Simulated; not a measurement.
# FeLiF5, r2SCAN: a self-consistent calculation at fixed positions

Program: an electronic-structure code (development build), plane waves with its own PAW datasets. The cell is a known structure type with other elements put in, at an estimated volume. It was generated, and needn't be a real material.

## Input

Lengths are in Å, energies in eV and positions fractional. Keys for the starting density, mixing and convergence are left out.

```yaml
crystal:
  lattice:
    - [0.0, 0.0, 3.522688]
    - [3.678205, -3.071236, 1.761344]
    - [3.678205, 3.071236, -1.761344]
  atoms:
    - { symbol: Fe, position: [0.0, 0.0, 0.0] }
    - { symbol: Li, position: [0.0, 0.5, 0.5] }
    - { symbol: F, position: [0.0, 0.742, 0.742] }
    - { symbol: F, position: [0.0, 0.258, 0.258] }
    - { symbol: F, position: [0.5, 0.5, 0.5] }
    - { symbol: F, position: [0.709, 0.791, 0.209] }
    - { symbol: F, position: [0.291, 0.209, 0.791] }
kpoints:
  mp_grid: { grid: [6, 4, 4], shift: [0.0, 0.5, 0.5] }
magnetization:
  spin_polarized: false
scf:
  occupations: { method: cold, width: 0.034 }
  lower_state_search: "off"
hamiltonian:
  pseudopotentials: { kind: paw }
  xc: r2scan
basis:
  ecutwfc: 500
```

## Result

- Free energy: -8736.8884 eV per cell, -1248.1269 eV per atom (its zero depends on the PAW datasets)
- Energy extrapolated to zero smearing: -8736.8887 eV per cell
- Valence electrons: 54
- k-points at the start of the run: 32
- Spin: not polarised

Electrons near each atom are the smooth valence density's integral over a sphere (radii in Å: Fe 1.40, Li 1.40, F 0.96). The spheres may overlap, only waves up to 11 Å⁻¹ are summed, and the values aren't ionic charges.

| Atom | Electrons |
|---|---|
| Fe 1 | 15.32 |
| Li 2 | 6.18 |
| F 3 | 6.62 |
| F 4 | 6.62 |
| F 5 | 6.62 |
| F 6 | 6.64 |
| F 7 | 6.64 |

Long-wave Fourier components of the smooth valence density, as its integral over the cell times exp(-iG·r), in electrons:

| h k l | d, Å | Re | Im |
|---|---|---|---|
| 0 0 1 | 4.715 | 7.18 | 0.00 |
| 0 1 0 | 4.715 | 7.18 | 0.00 |
| 0 1 1 | 3.678 | 20.3 | 0.00 |
| 1 0 -1 | 3.177 | 3.38 | 0.00 |
| 1 1 0 | 3.177 | 3.38 | 0.00 |
| 0 1 -1 | 3.071 | 20.1 | 0.00 |
| 1 0 0 | 3.056 | 15.7 | 0.00 |
| 1 1 -1 | 3.056 | 15.7 | 0.00 |
| 0 0 2 | 2.357 | -1.30 | 0.00 |
| 0 2 0 | 2.357 | -1.30 | 0.00 |
| 1 0 -2 | 2.350 | -4.95 | 0.00 |
| 1 1 1 | 2.350 | -4.95 | 0.00 |
| 1 2 0 | 2.350 | -4.95 | 0.00 |
| 1 -1 -1 | 2.350 | -4.95 | 0.00 |

This state isn't known to be the ground state.
